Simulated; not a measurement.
# N2F6H6Ga2, r2SCAN: a self-consistent calculation at fixed positions

Program: an electronic-structure code (development build), plane waves with its own PAW datasets. The cell is a slab in vacuum. It was generated, and needn't be a real material.

## Input

Lengths are in Å, energies in eV and positions fractional. Keys for the starting density, mixing and convergence are left out.

```yaml
crystal:
  lattice:
    - [5.352365, 0.0, 0.0]
    - [-2.721985, -7.302972, 0.0]
    - [0.0, 0.0, 20.31176662]
  atoms:
    - { symbol: "N", position: [0.15873, 0.08015, 0.53084506] }
    - { symbol: "N", position: [0.781727, 0.333513, 0.44542401] }
    - { symbol: F, position: [0.701798, 0.160038, 0.58152335] }
    - { symbol: F, position: [0.346977, 0.45815, 0.4813507] }
    - { symbol: F, position: [0.254421, 0.757603, 0.51274757] }
    - { symbol: F, position: [0.750986, 0.768138, 0.5136944] }
    - { symbol: H, position: [0.330781, 0.092632, 0.55520384] }
    - { symbol: H, position: [0.661889, 0.396437, 0.45526595] }
    - { symbol: H, position: [0.974967, 0.38941, 0.45613323] }
    - { symbol: H, position: [0.995418, 0.081127, 0.55567023] }
    - { symbol: Ga, position: [0.063701, 0.886731, 0.46726049] }
    - { symbol: Ga, position: [0.426423, 0.616841, 0.55554778] }
    - { symbol: H, position: [0.227688, 0.195485, 0.51005447] }
    - { symbol: H, position: [0.756468, 0.263997, 0.4874053] }
    - { symbol: F, position: [0.376018, 0.020271, 0.41847743] }
    - { symbol: F, position: [0.882841, 0.024422, 0.41847665] }
kpoints:
  mp_grid: { grid: [4, 3, 1], shift: [0.0, 0.5, 0.0] }
magnetization:
  spin_polarized: false
scf:
  occupations: { method: methfessel_paxton, width: 0.0168 }
  lower_state_search: "off"
hamiltonian:
  pseudopotentials: { kind: paw }
  xc: r2scan
efield:
  axis: 3
  dipole_correction: true
basis:
  ecutwfc: 500
```

## Result

- Free energy: -13302.9694 eV per cell, -831.4356 eV per atom (its zero depends on the PAW datasets)
- Energy extrapolated to zero smearing: -13302.9694 eV per cell
- Valence electrons: 84
- k-points at the start of the run: 7
- Spin: not polarised

Electrons near each atom are the smooth valence density's integral over a sphere (radii in Å: N 1.02, F 0.96, H 0.66, Ga 1.40). The spheres may overlap, only waves up to 11 Å⁻¹ are summed, and the values aren't ionic charges.

| Atom | Electrons |
|---|---|
| N 1 | 5.68 |
| N 2 | 5.45 |
| F 3 | 6.60 |
| F 4 | 6.69 |
| F 5 | 6.77 |
| F 6 | 6.77 |
| H 7 | 0.94 |
| H 8 | 1.08 |
| H 9 | 0.99 |
| H 10 | 0.95 |
| Ga 11 | 12.88 |
| Ga 12 | 12.23 |
| H 13 | 1.12 |
| H 14 | 1.01 |
| F 15 | 6.63 |
| F 16 | 6.62 |

Long-wave Fourier components of the smooth valence density, as its integral over the cell times exp(-iG·r), in electrons:

| h k l | d, Å | Re | Im |
|---|---|---|---|
| 0 0 1 | 20.312 | -78.8 | -2.02 |
| 0 0 2 | 10.156 | 64.7 | 3.37 |
| 0 1 0 | 7.303 | 14.3 | 9.27 |
| 0 1 1 | 6.872 | -13.8 | -16.2 |
| 0 1 -1 | 6.872 | -10.9 | -3.71 |
| 0 0 3 | 6.771 | -45.2 | -3.63 |
| 0 1 2 | 5.929 | 10.1 | 22.6 |
| 0 1 -2 | 5.929 | 4.24 | 0.96 |
| 0 0 4 | 5.078 | 24.7 | 2.75 |
| 1 -1 0 | 5.036 | 7.02 | 2.45 |
| 1 0 0 | 5.015 | -1.32 | -7.49 |
| 0 1 3 | 4.965 | -4.88 | -26.5 |
| 0 1 -3 | 4.965 | 3.94 | -1.34 |
| 1 -1 1 | 4.888 | -13.4 | -2.62 |

This state isn't known to be the ground state.
